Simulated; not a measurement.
# Ag2Gd2, PBE: a self-consistent calculation at fixed positions

Program: an electronic-structure code (development build), plane waves with its own PAW datasets. The cell matches entry 1509359 of the Crystallography Open Database, at 1.042 times its volume per atom.

## Input

Lengths are in Å, energies in eV and positions fractional. Keys for the starting density, mixing and convergence are left out.

```yaml
crystal:
  lattice:
    - [3.70312096, 0.0, 0.0]
    - [0.0, 7.40624192, 0.0]
    - [0.0, 0.0, 3.70312096]
  atoms:
    - { symbol: Ag, position: [0.0, 0.0, 0.0] }
    - { symbol: Ag, position: [0.0, 0.5, 0.0] }
    - { symbol: Gd, position: [0.5, 0.25, 0.5] }
    - { symbol: Gd, position: [0.5, 0.75, 0.5] }
kpoints:
  mp_grid: { grid: [5, 3, 5], shift: [0.0, 0.5, 0.0] }
magnetization:
  spin_polarized: true
scf:
  occupations: { method: methfessel_paxton, width: 0.1032 }
hamiltonian:
  pseudopotentials: { kind: paw }
  xc: pbe
basis:
  ecutwfc: 420
```

## Result

- Free energy: -33846.8469 eV per cell, -8461.7117 eV per atom (its zero depends on the PAW datasets)
- Energy extrapolated to zero smearing: -33846.8476 eV per cell
- Valence electrons: 74
- k-points at the start of the run: 12
- Spin: collinear
- Total spin moment of the cell: about 14.2 μB

Electrons near each atom are the smooth valence density's integral over a sphere (radii in Å: Ag 1.40, Gd 1.40). The spheres may overlap, only waves up to 11 Å⁻¹ are summed, and the values aren't ionic charges. The spin moments are the program's own, from other spheres that don't overlap.

| Atom | Electrons | Spin moment, μB |
|---|---|---|
| Ag 1 | 18.09 | 0.00 |
| Ag 2 | 18.09 | 0.00 |
| Gd 3 | 15.64 | 6.96 |
| Gd 4 | 15.64 | 6.96 |

Long-wave Fourier components of the smooth valence density, as its integral over the cell times exp(-iG·r), in electrons:

| h k l | d, Å | Re | Im |
|---|---|---|---|
| 0 0 1 | 3.703 | 4.57 | 0.00 |
| 0 2 0 | 3.703 | 4.58 | 0.00 |
| 1 0 0 | 3.703 | 4.57 | 0.00 |
| 0 2 1 | 2.619 | 40.8 | 0.00 |
| 0 2 -1 | 2.619 | 40.8 | 0.00 |
| 1 0 1 | 2.619 | 40.8 | 0.00 |
| 1 0 -1 | 2.619 | 40.8 | 0.00 |
| 1 2 0 | 2.619 | 40.8 | 0.00 |
| 1 -2 0 | 2.619 | 40.8 | 0.00 |
| 1 2 1 | 2.138 | 3.44 | 0.00 |
| 1 2 -1 | 2.138 | 3.44 | 0.00 |
| 1 -2 1 | 2.138 | 3.44 | 0.00 |
| 1 -2 -1 | 2.138 | 3.44 | 0.00 |
| 0 0 2 | 1.852 | 26.3 | 0.00 |

This state isn't known to be the ground state.
